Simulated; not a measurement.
# TmSi2Ru2, a composed functional +U: a self-consistent calculation at fixed positions

Program: an electronic-structure code (development build), plane waves with its own PAW datasets. The cell is a slab in vacuum. It was generated, and needn't be a real material.

## Input

Lengths are in Å, energies in eV and positions fractional. Keys for the starting density, mixing and convergence are left out.

```yaml
crystal:
  lattice:
    - [5.815775, 0.0, 0.0]
    - [2.832055, 7.624472, 0.0]
    - [0.0, 0.0, 13.900444]
  atoms:
    - { symbol: Tm, position: [0.071046, 0.084233, 0.034383], spin: 2.0 }
    - { symbol: Si, position: [0.886604, 0.486669, 0.113718] }
    - { symbol: Si, position: [0.604765, 0.020358, 0.104215] }
    - { symbol: Ru, position: [0.520994, 0.744743, 0.086043], spin: -2.0 }
    - { symbol: Ru, position: [0.001772, 0.73644, 0.113879], spin: 2.0 }
kpoints:
  mp_grid: { grid: [4, 3, 1], shift: [0.0, 0.0, 0.0] }
magnetization:
  spin_polarized: true
scf:
  occupations: { method: fermi_dirac, width: 0.0103 }
hamiltonian:
  pseudopotentials: { kind: paw }
  xc:
    exchange: { pbe: { weight: 1.0, kappa: 0.565, mu: 0.107 } }
    correlation: { pbe: { weight: 1.0, beta: 0.0813 } }
  hubbard:
    projectors: all-electron-ortho-atomic
    sites: [{ species: Tm, l: f, u: 7.07, j: 0.97 }]
basis:
  ecutwfc: 420
```

## Result

- Free energy: -25545.5511 eV per cell, -5109.1102 eV per atom (its zero depends on the PAW datasets)
- Energy extrapolated to zero smearing: -25545.5500 eV per cell
- Valence electrons: 63
- k-points at the start of the run: 7
- Spin: collinear
- Total spin moment of the cell: about 0.9 μB

Electrons near each atom are the smooth valence density's integral over a sphere (radii in Å: Tm 1.40, Si 1.40, Ru 1.40). The spheres may overlap, only waves up to 11 Å⁻¹ are summed, and the values aren't ionic charges. The spin moments are the program's own, from other spheres that don't overlap.

| Atom | Electrons | Spin moment, μB |
|---|---|---|
| Tm 1 | 20.84 | 1.01 |
| Si 2 | 3.16 | -0.02 |
| Si 3 | 3.05 | 0.00 |
| Ru 4 | 14.84 | -1.00 |
| Ru 5 | 14.82 | 1.03 |

Eigenvalues of the Hubbard occupation matrices (spin up; spin down):

- Tm 1 4f: 0.99 1.00 1.00 1.00 1.00 1.00 1.00; 0.00 0.99 0.99 0.99 1.00 1.00 1.00

Long-wave Fourier components of the smooth valence density, as the integral over the cell of the density times exp(-iG·r), in electrons:

| h k l | d, Å | Re | Im |
|---|---|---|---|
| 0 0 1 | 13.900 | 52.8 | -28.0 |
| 0 1 0 | 7.625 | 16.5 | 18.1 |
| 0 0 2 | 6.950 | 29.2 | -42.2 |
| 0 1 1 | 6.685 | 30.3 | 9.65 |
| 0 1 -1 | 6.685 | 2.30 | 15.1 |
| 1 0 0 | 5.452 | 17.8 | -3.46 |
| 1 1 0 | 5.416 | 4.87 | -16.3 |
| 0 1 2 | 5.136 | 35.3 | -6.62 |
| 0 1 -2 | 5.136 | -4.65 | 4.73 |
| 1 0 1 | 5.075 | 16.7 | -10.0 |
| 1 0 -1 | 5.075 | 14.7 | 1.43 |
| 1 1 1 | 5.046 | 4.21 | -15.7 |
| 1 1 -1 | 5.046 | 7.71 | -18.1 |
| 0 0 3 | 4.633 | 5.61 | -39.4 |

This state isn't known to be the ground state. An open f shell has many self-consistent states, and a run often ends in a higher one.
